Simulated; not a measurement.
# ScZr7O16, PBE +U: a self-consistent calculation at fixed positions

Program: an electronic-structure code (development build), plane waves with its own PAW datasets. The cell is a crystal's, with a point defect. It was generated, and needn't be a real material.

## Input

Lengths are in Å, energies in eV and positions fractional. Keys for the starting density, mixing and convergence are left out.

```yaml
crystal:
  lattice:
    - [0.0, 5.05536201, 5.05536201]
    - [5.05536201, 0.0, 5.05536201]
    - [5.05536201, 5.05536201, 0.0]
  atoms:
    - { symbol: Sc, position: [0.994953406, 0.994953406, 0.015139782] }
    - { symbol: Zr, position: [0.994953406, 0.994953406, 0.494953406] }
    - { symbol: Zr, position: [0.0, 0.5, 0.0] }
    - { symbol: Zr, position: [0.994953406, 0.515139782, 0.494953406] }
    - { symbol: Zr, position: [0.5, 0.0, 0.0] }
    - { symbol: Zr, position: [0.515139782, 0.994953406, 0.494953406] }
    - { symbol: Zr, position: [0.5, 0.5, 0.0] }
    - { symbol: Zr, position: [0.5, 0.5, 0.5] }
    - { symbol: O, position: [0.125, 0.125, 0.125] }
    - { symbol: O, position: [0.125, 0.125, 0.625], spin: 1.0 }
    - { symbol: O, position: [0.125, 0.625, 0.125] }
    - { symbol: O, position: [0.125, 0.625, 0.625] }
    - { symbol: O, position: [0.625, 0.125, 0.125] }
    - { symbol: O, position: [0.625, 0.125, 0.625] }
    - { symbol: O, position: [0.625, 0.625, 0.125] }
    - { symbol: O, position: [0.625, 0.625, 0.625] }
    - { symbol: O, position: [0.375, 0.375, 0.375] }
    - { symbol: O, position: [0.375, 0.375, 0.875] }
    - { symbol: O, position: [0.375, 0.875, 0.375] }
    - { symbol: O, position: [0.375, 0.875, 0.875] }
    - { symbol: O, position: [0.875, 0.375, 0.375] }
    - { symbol: O, position: [0.875, 0.375, 0.875] }
    - { symbol: O, position: [0.875, 0.875, 0.375] }
    - { symbol: O, position: [0.875, 0.875, 0.875] }
kpoints:
  mp_grid: { grid: [3, 3, 3], shift: [0.0, 0.0, 0.0] }
magnetization:
  spin_polarized: true
scf:
  occupations: { method: fermi_dirac, width: 0.0454 }
hamiltonian:
  pseudopotentials: { kind: paw }
  xc: pbe
  hubbard:
    projectors: all-electron-ortho-atomic
    sites: [{ species: O, l: p, u_eff: 7.0 }]
basis:
  ecutwfc: 420
```

## Result

- Free energy: -40495.1822 eV per cell, -1687.2993 eV per atom (its zero depends on the PAW datasets)
- Energy extrapolated to zero smearing: -40495.1822 eV per cell
- Valence electrons: 191
- k-points at the start of the run: 6
- Spin: collinear
- Total spin moment of the cell: about 1.1 μB

Electrons near each atom are the smooth valence density's integral over a sphere (radii in Å: Sc 1.40, Zr 1.40, O 0.95). The spheres may overlap, only waves up to 11 Å⁻¹ are summed, and the values aren't ionic charges. The spin moments are the program's own, from other spheres that don't overlap.

| Atom | Electrons | Spin moment, μB |
|---|---|---|
| Sc 1 | 9.80 | 0.00 |
| Zr 2 | 10.11 | 0.00 |
| Zr 3 | 10.07 | 0.00 |
| Zr 4 | 10.11 | 0.00 |
| Zr 5 | 10.07 | 0.00 |
| Zr 6 | 10.11 | 0.00 |
| Zr 7 | 10.07 | 0.00 |
| Zr 8 | 10.07 | 0.00 |
| O 9 | 5.90 | 0.00 |
| O 10 | 5.60 | 0.79 |
| O 11 | 5.90 | 0.00 |
| O 12 | 5.93 | 0.00 |
| O 13 | 5.90 | 0.00 |
| O 14 | 5.93 | 0.00 |
| O 15 | 5.91 | 0.01 |
| O 16 | 5.93 | 0.00 |
| O 17 | 5.90 | 0.02 |
| O 18 | 5.91 | 0.00 |
| O 19 | 5.90 | 0.02 |
| O 20 | 5.88 | 0.03 |
| O 21 | 5.90 | 0.02 |
| O 22 | 5.88 | 0.03 |
| O 23 | 5.97 | 0.01 |
| O 24 | 5.88 | 0.03 |

Long-wave Fourier components of the smooth valence density, as its integral over the cell times exp(-iG·r), in electrons:

| h k l | d, Å | Re | Im |
|---|---|---|---|
| 0 0 1 | 5.837 | -0.12 | -1.82 |
| 0 1 0 | 5.837 | -0.44 | 1.87 |
| 1 0 0 | 5.837 | -0.44 | 1.87 |
| 1 1 1 | 5.837 | -0.44 | -1.87 |
| 0 1 1 | 5.055 | -0.20 | -2.36 |
| 1 0 1 | 5.055 | -0.20 | -2.36 |
| 1 1 0 | 5.055 | -0.20 | 2.36 |
| 0 1 -1 | 3.575 | 0.35 | 0.03 |
| 1 0 -1 | 3.575 | 0.35 | 0.03 |
| 1 1 2 | 3.575 | 0.35 | -0.03 |
| 0 1 2 | 3.049 | 0.40 | 0.40 |
| 0 2 1 | 3.049 | 0.27 | -0.59 |
| 1 0 2 | 3.049 | 0.40 | 0.40 |
| 1 1 -1 | 3.049 | 0.40 | -0.40 |

This state isn't known to be the ground state.
